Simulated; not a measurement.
# B2ZnSnBrS3, PBEsol: a self-consistent calculation at fixed positions

Program: an electronic-structure code (development build), plane waves with its own PAW datasets. The cell is a crystal's, with a point defect. It was generated, and needn't be a real material.

## Input

Lengths are in Å, energies in eV and positions fractional. Keys for the starting density, mixing and convergence are left out.

```yaml
crystal:
  lattice:
    - [-0.003113, 5.461915, 0.001781]
    - [5.47551, -0.003113, 0.006282]
    - [2.729928, 2.727624, -5.458791]
  atoms:
    - { symbol: B, position: [0.989764, 0.00961, 0.019931] }
    - { symbol: B, position: [0.729481, 0.254978, 0.519128] }
    - { symbol: Zn, position: [0.216398, 0.743532, 0.53486] }
    - { symbol: Sn, position: [0.518226, 0.515741, 0.993682] }
    - { symbol: Br, position: [0.361688, 0.884577, 0.745408] }
    - { symbol: S, position: [0.138861, 0.118462, 0.247883] }
    - { symbol: S, position: [0.888093, 0.375044, 0.731567] }
    - { symbol: S, position: [0.628745, 0.637212, 0.258312] }
kpoints:
  mp_grid: { grid: [4, 4, 4], shift: [0.0, 0.5, 0.0] }
magnetization:
  spin_polarized: false
scf:
  occupations: { method: fermi_dirac }
  lower_state_search: "off"
hamiltonian:
  pseudopotentials: { kind: paw }
  xc: pbesol
total_charge: 2
basis:
  ecutwfc: 420
```

## Result

- Free energy: -14934.5573 eV per cell, -1866.8197 eV per atom (its zero depends on the PAW datasets)
- Energy extrapolated to zero smearing: -14934.4783 eV per cell
- Valence electrons: 55
- k-points at the start of the run: 32
- Spin: not polarised

Electrons near each atom are the smooth valence density's integral over a sphere (radii in Å: B 1.15, Zn 1.40, Sn 1.40, Br 1.40, S 1.32). The spheres may overlap, only waves up to 11 Å⁻¹ are summed, and the values aren't ionic charges.

| Atom | Electrons |
|---|---|
| B 1 | 2.06 |
| B 2 | 2.08 |
| Zn 3 | 11.49 |
| Sn 4 | 12.29 |
| Br 5 | 6.16 |
| S 6 | 5.14 |
| S 7 | 5.24 |
| S 8 | 5.15 |

Long-wave Fourier components of the smooth valence density, as its integral over the cell times exp(-iG·r), in electrons:

| h k l | d, Å | Re | Im |
|---|---|---|---|
| 0 0 1 | 5.463 | 0.28 | 3.24 |
| 0 1 0 | 4.900 | -8.35 | 9.57 |
| 0 1 1 | 4.891 | -9.76 | -7.46 |
| 1 0 0 | 4.887 | -6.91 | -7.61 |
| 1 0 1 | 4.884 | -8.08 | 8.73 |
| 1 -1 0 | 3.869 | 0.01 | -2.35 |
| 1 1 1 | 3.865 | 0.44 | -1.17 |
| 1 -1 1 | 3.159 | 19.9 | -11.5 |
| 1 1 0 | 3.158 | 18.5 | -10.9 |
| 1 -1 -1 | 3.156 | 19.1 | 14.6 |
| 1 1 2 | 3.152 | 19.2 | 8.20 |
| 0 1 -1 | 3.036 | -4.75 | -5.79 |
| 1 0 -1 | 3.031 | -10.5 | 7.43 |
| 0 1 2 | 3.029 | -5.11 | 6.24 |

This state isn't known to be the ground state.
